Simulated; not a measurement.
# GaNb, r2SCAN: a self-consistent calculation at fixed positions

Program: an electronic-structure code (development build), plane waves with its own PAW datasets. The cell is a known structure type with other elements put in, at an estimated volume. It was generated, and needn't be a real material.

## Input

Lengths are in Å, energies in eV and positions fractional. Keys for the starting density, mixing and convergence are left out.

```yaml
crystal:
  lattice:
    - [0.0, 2.743926, 2.743926]
    - [2.743926, 0.0, 2.743926]
    - [2.743926, 2.743926, 0.0]
  atoms:
    - { symbol: Ga, position: [0.0, 0.0, 0.0] }
    - { symbol: Nb, position: [0.25, 0.25, 0.25] }
kpoints:
  mp_grid: { grid: [6, 6, 6], shift: [0.0, 0.0, 0.0] }
magnetization:
  spin_polarized: false
scf:
  occupations: { method: methfessel_paxton, width: 0.1921 }
  lower_state_search: "off"
hamiltonian:
  pseudopotentials: { kind: paw }
  xc: r2scan
basis:
  ecutwfc: 500
```

## Result

- Free energy: -8350.9596 eV per cell, -4175.4798 eV per atom (its zero depends on the PAW datasets)
- Energy extrapolated to zero smearing: -8350.9599 eV per cell
- Valence electrons: 26
- k-points at the start of the run: 16
- Spin: not polarised

Electrons near each atom are the smooth valence density's integral over a sphere (radii in Å: Ga 1.40, Nb 1.40). The spheres may overlap, only waves up to 11 Å⁻¹ are summed, and the values aren't ionic charges.

| Atom | Electrons |
|---|---|
| Ga 1 | 12.91 |
| Nb 2 | 11.44 |

Long-wave Fourier components of the smooth valence density, as its integral over the cell times exp(-iG·r), in electrons:

| h k l | d, Å | Re | Im |
|---|---|---|---|
| 0 0 1 | 3.168 | 9.39 | -7.11 |
| 0 1 0 | 3.168 | 9.39 | -7.11 |
| 1 0 0 | 3.168 | 9.39 | -7.11 |
| 1 1 1 | 3.168 | 9.39 | 7.11 |
| 0 1 1 | 2.744 | 2.60 | 0.00 |
| 1 0 1 | 2.744 | 2.60 | 0.00 |
| 1 1 0 | 2.744 | 2.60 | 0.00 |
| 0 1 -1 | 1.940 | 10.3 | 0.00 |
| 1 0 -1 | 1.940 | 10.3 | 0.00 |
| 1 1 2 | 1.940 | 10.3 | 0.00 |
| 1 -1 0 | 1.940 | 10.3 | 0.00 |
| 1 2 1 | 1.940 | 10.3 | 0.00 |
| 2 1 1 | 1.940 | 10.3 | 0.00 |
| 0 1 2 | 1.655 | 5.78 | 2.40 |

This state isn't known to be the ground state.
